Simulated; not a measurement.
# Cu2La2Se2O2, PBE: a self-consistent calculation at fixed positions

Program: an electronic-structure code (development build), plane waves with its own PAW datasets. The cell is strained, with displaced atoms. It was generated, and needn't be a real material.

## Input

Lengths are in Å, energies in eV and positions fractional. Keys for the starting density, mixing and convergence are left out.

```yaml
crystal:
  lattice:
    - [3.915448, 0.032413, 0.058027]
    - [0.032413, 4.059426, 0.021599]
    - [0.125518, 0.046721, 9.18479]
  atoms:
    - { symbol: Cu, position: [0.269456, 0.694288, 0.504672] }
    - { symbol: Cu, position: [0.776195, 0.229392, 0.496741] }
    - { symbol: La, position: [0.27593, 0.175732, 0.135958] }
    - { symbol: La, position: [0.728922, 0.774117, 0.855645] }
    - { symbol: Se, position: [0.29643, 0.279788, 0.649665] }
    - { symbol: Se, position: [0.750023, 0.719584, 0.312937] }
    - { symbol: O, position: [0.209411, 0.783282, 0.971753] }
    - { symbol: O, position: [0.748352, 0.316162, 0.9991] }
kpoints:
  mp_grid: { grid: [5, 5, 2], shift: [0.0, 0.5, 0.0] }
magnetization:
  spin_polarized: false
scf:
  occupations: { method: fermi_dirac }
  lower_state_search: "off"
hamiltonian:
  pseudopotentials: { kind: paw }
  xc: pbe
basis:
  ecutwfc: 420
```

## Result

- Free energy: -37833.2609 eV per cell, -4729.1576 eV per atom (its zero depends on the PAW datasets)
- Energy extrapolated to zero smearing: -37833.2609 eV per cell
- Valence electrons: 104
- k-points at the start of the run: 26
- Spin: not polarised

Electrons near each atom are the smooth valence density's integral over a sphere (radii in Å: Cu 1.40, La 1.40, Se 1.40, O 0.95). The spheres may overlap, only waves up to 11 Å⁻¹ are summed, and the values aren't ionic charges.

| Atom | Electrons |
|---|---|
| Cu 1 | 18.70 |
| Cu 2 | 18.56 |
| La 3 | 8.31 |
| La 4 | 8.41 |
| Se 5 | 15.37 |
| Se 6 | 15.13 |
| O 7 | 5.76 |
| O 8 | 5.70 |

Long-wave Fourier components of the smooth valence density, as its integral over the cell times exp(-iG·r), in electrons:

| h k l | d, Å | Re | Im |
|---|---|---|---|
| 0 0 1 | 9.182 | -27.7 | -0.20 |
| 0 0 2 | 4.591 | 27.9 | -1.71 |
| 0 1 0 | 4.059 | -5.68 | 0.06 |
| 1 0 0 | 3.914 | -3.42 | 0.68 |
| 0 1 1 | 3.726 | 18.1 | 2.74 |
| 0 1 -1 | 3.699 | -4.61 | 4.58 |
| 1 0 1 | 3.638 | 15.8 | -0.32 |
| 1 0 -1 | 3.564 | -12.5 | 4.91 |
| 0 0 3 | 3.061 | -7.31 | 9.97 |
| 0 1 2 | 3.056 | -28.3 | -5.70 |
| 0 1 -2 | 3.026 | 23.2 | -5.50 |
| 1 0 2 | 3.021 | -22.8 | -0.85 |
| 1 0 -2 | 2.938 | 27.7 | -8.12 |
| 1 1 0 | 2.840 | 9.65 | 3.03 |

This state isn't known to be the ground state.
